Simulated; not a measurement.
# Lu2Co2S4, HSE06: a self-consistent calculation at fixed positions

Program: an electronic-structure code (development build), plane waves with its own PAW datasets. The cell is a known structure type with other elements put in, then strained and with its atoms displaced. It was generated, and needn't be a real material.

## Input

Lengths are in Å, energies in eV and positions fractional. Keys for the starting density, mixing and convergence are left out.

```yaml
crystal:
  lattice:
    - [3.086767, 3.10628, -0.00714]
    - [3.0831, -3.102642, 0.000878]
    - [0.008692, 0.011041, -8.565473]
  atoms:
    - { symbol: Lu, position: [0.250473, 0.752137, 0.798135] }
    - { symbol: Lu, position: [0.74872, 0.257321, 0.201583] }
    - { symbol: Co, position: [0.265277, 0.746011, 0.407616] }
    - { symbol: Co, position: [0.749598, 0.240262, 0.590239] }
    - { symbol: S, position: [0.256436, 0.740078, 0.148957] }
    - { symbol: S, position: [0.74565, 0.245367, 0.848698] }
    - { symbol: S, position: [0.75206, 0.745166, 0.49863] }
    - { symbol: S, position: [0.244263, 0.241327, 0.492089] }
kpoints:
  mp_grid: { grid: [3, 3, 1], shift: [0, 0, 0] }
magnetization:
  spin_polarized: false
scf:
  occupations: { method: fermi_dirac, width: 0.0382 }
hamiltonian:
  pseudopotentials: { kind: paw }
  xc: hse06
basis:
  ecutwfc: 420
```

## Result

The hybrid ran on the mesh above. Its free energy and density were then corrected to a 4×4×2 mesh, by adding the change that a PBE run showed between the two meshes.

- Free energy: -43329.0290 eV per cell, -5416.1286 eV per atom (its zero depends on the PAW datasets)
- Valence electrons: 108
- k-points at the start of the run: 5
- Spin: not polarised

Electrons near each atom are the smooth valence density's integral over a sphere (radii in Å: Lu 1.40, Co 1.39, S 1.32). The spheres may overlap, only waves up to 11 Å⁻¹ are summed, and the values aren't ionic charges.

| Atom | Electrons |
|---|---|
| Lu 1 | 22.45 |
| Lu 2 | 22.45 |
| Co 3 | 17.06 |
| Co 4 | 17.01 |
| S 5 | 5.38 |
| S 6 | 5.38 |
| S 7 | 5.52 |
| S 8 | 5.52 |

Long-wave Fourier components of the smooth valence density, as its integral over the cell times exp(-iG·r), in electrons:

| h k l | d, Å | Re | Im |
|---|---|---|---|
| 0 0 1 | 8.565 | -17.9 | -0.44 |
| 1 0 0 | 4.379 | -1.76 | 0.07 |
| 0 1 0 | 4.374 | -0.18 | 0.03 |
| 0 0 2 | 4.283 | -15.2 | 0.53 |
| 1 0 1 | 3.904 | 16.1 | 0.67 |
| 0 1 -1 | 3.896 | 14.8 | -1.96 |
| 0 1 1 | 3.895 | -16.4 | 2.14 |
| 1 0 -1 | 3.894 | -14.6 | -1.04 |
| 1 -1 0 | 3.104 | -60.4 | 1.31 |
| 1 1 0 | 3.085 | 60.3 | -1.14 |
| 1 0 2 | 3.067 | 37.7 | -0.70 |
| 0 1 -2 | 3.061 | 38.2 | -0.11 |
| 0 1 2 | 3.059 | -36.7 | -0.39 |
| 1 0 -2 | 3.057 | -38.0 | 1.31 |

This state isn't known to be the ground state.
